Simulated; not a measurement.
# Mn2Cr4S8, a composed functional: a self-consistent calculation at fixed positions

Program: an electronic-structure code (development build), plane waves with its own PAW datasets. The cell is a known structure type with other elements put in, then strained and with its atoms displaced. It was generated, and needn't be a real material.

## Input

Lengths are in Å, energies in eV and positions fractional. Keys for the starting density, mixing and convergence are left out.

```yaml
crystal:
  lattice:
    - [0.042651, 5.042163, 4.981632]
    - [5.042128, 0.006897, 5.017386]
    - [5.050317, 5.086107, -0.001293]
  atoms:
    - { symbol: Mn, position: [0.145578, 0.100441, 0.126507] }
    - { symbol: Mn, position: [0.896395, 0.890047, 0.8413] }
    - { symbol: Cr, position: [0.494293, 0.514762, 0.476867] }
    - { symbol: Cr, position: [0.975204, 0.496355, 0.520773] }
    - { symbol: Cr, position: [0.50474, 0.461615, 0.004766] }
    - { symbol: Cr, position: [0.500935, 0.99323, 0.5051] }
    - { symbol: S, position: [0.270854, 0.210658, 0.287238] }
    - { symbol: S, position: [0.281665, 0.727708, 0.735071] }
    - { symbol: S, position: [0.255407, 0.259129, 0.726885] }
    - { symbol: S, position: [0.747655, 0.284496, 0.708561] }
    - { symbol: S, position: [0.705847, 0.270494, 0.254017] }
    - { symbol: S, position: [0.757803, 0.734175, 0.71332] }
    - { symbol: S, position: [0.264223, 0.724401, 0.243415] }
    - { symbol: S, position: [0.750512, 0.717267, 0.274345] }
kpoints:
  mp_grid: { grid: [3, 3, 3], shift: [0.5, 0.5, 0.5] }
magnetization:
  spin_polarized: false
scf:
  occupations: { method: cold, width: 0.1248 }
  lower_state_search: "off"
hamiltonian:
  pseudopotentials: { kind: paw }
  xc:
    exchange: { pbe: { weight: 1.0, kappa: 0.831, mu: 0.1441 } }
    correlation: lda
basis:
  ecutwfc: 420
```

## Result

- Free energy: -28538.5586 eV per cell, -2038.4685 eV per atom (its zero depends on the PAW datasets)
- Energy extrapolated to zero smearing: -28538.5495 eV per cell
- Valence electrons: 134
- k-points at the start of the run: 14
- Spin: not polarised

Electrons near each atom are the smooth valence density's integral over a sphere (radii in Å: Mn 1.40, Cr 1.40, S 1.32). The spheres may overlap, only waves up to 11 Å⁻¹ are summed, and the values aren't ionic charges.

| Atom | Electrons |
|---|---|
| Mn 1 | 14.51 |
| Mn 2 | 14.41 |
| Cr 3 | 13.55 |
| Cr 4 | 13.64 |
| Cr 5 | 13.31 |
| Cr 6 | 13.47 |
| S 7 | 5.46 |
| S 8 | 5.48 |
| S 9 | 5.41 |
| S 10 | 5.55 |
| S 11 | 5.45 |
| S 12 | 5.48 |
| S 13 | 5.47 |
| S 14 | 5.40 |

Long-wave Fourier components of the smooth valence density, as the integral over the cell of the density times exp(-iG·r), in electrons:

| h k l | d, Å | Re | Im |
|---|---|---|---|
| 0 0 1 | 5.826 | -13.1 | 1.35 |
| 1 1 1 | 5.825 | 8.51 | 1.99 |
| 0 1 0 | 5.814 | -6.82 | -0.83 |
| 1 0 0 | 5.759 | -9.30 | -0.62 |
| 1 0 1 | 5.060 | -2.64 | 2.43 |
| 0 1 1 | 5.025 | 0.83 | -3.37 |
| 1 1 0 | 5.000 | 3.14 | -2.49 |
| 1 1 2 | 3.584 | -23.4 | 1.31 |
| 0 1 -1 | 3.570 | 22.3 | -4.41 |
| 1 2 1 | 3.557 | -21.8 | -4.58 |
| 1 -1 0 | 3.548 | 22.1 | -8.57 |
| 2 1 1 | 3.544 | -23.1 | 5.06 |
| 1 0 -1 | 3.532 | 22.3 | -10.8 |
| 1 0 2 | 3.059 | -33.0 | -3.52 |

This state isn't known to be the ground state. Spin polarisation was switched off, and a magnetic state may lie much lower.
